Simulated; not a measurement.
# Mn2, PBE: a self-consistent calculation at fixed positions

Program: an electronic-structure code (development build), plane waves with its own PAW datasets. The cell is a known structure type with other elements put in, at an estimated volume. It was generated, and needn't be a real material.

## Input

Lengths are in Å, energies in eV and positions fractional. Keys for the starting density, mixing and convergence are left out.

```yaml
crystal:
  lattice:
    - [2.71560409, 0.0, 0.0]
    - [-1.35780205, 2.35178213, 0.0]
    - [0.0, 0.0, 4.39927863]
  atoms:
    - { symbol: Mn, position: [0.333333333, 0.666666667, 0.25], spin: 3.61, spin_axis: [0.5488, 0.54529, -0.63362] }
    - { symbol: Mn, position: [0.666666667, 0.333333333, 0.75], spin: 3.61, spin_axis: [-0.77117, 0.03769, -0.63551] }
kpoints:
  mp_grid: { grid: [8, 8, 4], shift: [0.0, 0.0, 0.0] }
magnetization:
  noncollinear: true
  spin_orbit: false
scf:
  occupations: { method: fermi_dirac }
hamiltonian:
  pseudopotentials: { kind: paw }
  xc: pbe
basis:
  ecutwfc: 420
```

## Result

The moments were held by a constraint that the input above leaves out: spin_locking {"lock_directions": true}.

- Free energy: -7796.7920 eV per cell, -3898.3960 eV per atom (its zero depends on the PAW datasets)
- Energy extrapolated to zero smearing: -7796.7277 eV per cell
- Valence electrons: 30
- k-points at the start of the run: 30
- Spin: spinor wavefunctions
- Total spin moment of the cell: about (-0.7, 1.7, -3.7) μB

Electrons near each atom are the smooth valence density's integral over a sphere (radii in Å: Mn 1.40). The spheres may overlap, only waves up to 11 Å⁻¹ are summed, and the values aren't ionic charges. The spin moments are the program's own, under a smooth weight round each atom that overlaps its neighbours', so an atom can show some of a neighbour's spin and they needn't add up to the total.

| Atom | Electrons | Spin moment (x, y, z), μB |
|---|---|---|
| Mn 1 | 14.45 | 1.45, 1.47, -1.72 |
| Mn 2 | 14.45 | -2.06, 0.12, -1.72 |

Long-wave Fourier components of the smooth valence density, as its integral over the cell times exp(-iG·r), in electrons:

| h k l | d, Å | Re | Im |
|---|---|---|---|
| 1 -1 0 | 2.352 | -8.69 | 0.00 |
| 0 1 0 | 2.352 | -8.69 | 0.00 |
| 1 0 0 | 2.352 | -8.69 | 0.00 |
| 0 0 2 | 2.200 | -16.4 | 0.00 |
| 0 1 1 | 2.074 | 13.4 | 0.00 |
| 0 1 -1 | 2.074 | -13.4 | 0.00 |
| 1 0 1 | 2.074 | -13.4 | 0.00 |
| 1 0 -1 | 2.074 | 13.4 | 0.00 |
| 1 -1 1 | 2.074 | 13.4 | 0.00 |
| 1 -1 -1 | 2.074 | -13.4 | 0.00 |
| 0 1 2 | 1.607 | 5.82 | 0.00 |
| 0 1 -2 | 1.607 | 5.82 | 0.00 |
| 1 0 2 | 1.607 | 5.82 | 0.00 |
| 1 0 -2 | 1.607 | 5.82 | 0.00 |
